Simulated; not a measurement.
# FeSnCu2S4, a composed functional: a self-consistent calculation at fixed positions

Program: an electronic-structure code (development build), plane waves with its own PAW datasets. The cell is a known structure type with other elements put in, then strained and with its atoms displaced. It was generated, and needn't be a real material.

## Input

Lengths are in Å, energies in eV and positions fractional. Keys for the starting density, mixing and convergence are left out.

```yaml
crystal:
  lattice:
    - [-0.032427, 5.707718, 0.020515]
    - [5.692509, -0.032427, 0.018686]
    - [2.812201, 2.81806, -5.419713]
  atoms:
    - { symbol: Fe, position: [0.980247, 0.98086, 0.9925] }
    - { symbol: Sn, position: [0.494745, 0.444219, 0.013632] }
    - { symbol: Cu, position: [0.258244, 0.750789, 0.494031] }
    - { symbol: Cu, position: [0.720074, 0.2774, 0.453666] }
    - { symbol: S, position: [0.376173, 0.357668, 0.750223] }
    - { symbol: S, position: [0.652383, 0.087063, 0.299853] }
    - { symbol: S, position: [0.88094, 0.936735, 0.69798] }
    - { symbol: S, position: [0.098694, 0.644686, 0.282824] }
kpoints:
  mp_grid: { grid: [4, 4, 4], shift: [0.0, 0.5, 0.5] }
magnetization:
  spin_polarized: false
scf:
  occupations: { method: fermi_dirac, width: 0.0333 }
  lower_state_search: "off"
hamiltonian:
  pseudopotentials: { kind: paw }
  xc:
    exchange: { pbe: { weight: 1.0, kappa: 1.063, mu: 0.1924 } }
    correlation: pbe
basis:
  ecutwfc: 420
```

## Result

- Free energy: -27299.5804 eV per cell, -3412.4475 eV per atom (its zero depends on the PAW datasets)
- Energy extrapolated to zero smearing: -27299.5632 eV per cell
- Valence electrons: 92
- k-points at the start of the run: 32
- Spin: not polarised

Electrons near each atom are the smooth valence density's integral over a sphere (radii in Å: Fe 1.40, Sn 1.40, Cu 1.40, S 1.32). The spheres may overlap, only waves up to 11 Å⁻¹ are summed, and the values aren't ionic charges.

| Atom | Electrons |
|---|---|
| Fe 1 | 15.28 |
| Sn 2 | 12.12 |
| Cu 3 | 18.45 |
| Cu 4 | 19.00 |
| S 5 | 5.37 |
| S 6 | 5.68 |
| S 7 | 5.21 |
| S 8 | 5.27 |

Long-wave Fourier components of the smooth valence density, as the integral over the cell of the density times exp(-iG·r), in electrons:

| h k l | d, Å | Re | Im |
|---|---|---|---|
| 0 0 1 | 5.439 | -12.2 | -5.83 |
| 1 0 0 | 5.069 | -0.11 | 2.02 |
| 0 1 0 | 5.057 | 3.04 | -2.40 |
| 1 0 1 | 5.039 | 10.9 | 2.11 |
| 0 1 1 | 5.030 | 2.76 | -1.06 |
| 1 -1 0 | 4.053 | -8.64 | -6.68 |
| 1 1 1 | 4.008 | -9.77 | 0.44 |
| 1 -1 -1 | 3.251 | 51.1 | -14.2 |
| 1 -1 1 | 3.249 | 46.9 | 16.7 |
| 1 1 0 | 3.241 | 50.1 | 17.0 |
| 1 1 2 | 3.211 | 45.0 | 3.43 |
| 1 0 -1 | 3.071 | 1.77 | -0.28 |
| 0 1 -1 | 3.067 | 6.95 | -4.63 |
| 1 0 2 | 3.051 | -6.68 | -1.72 |

This state isn't known to be the ground state. Spin polarisation was switched off, and a magnetic state may lie much lower.
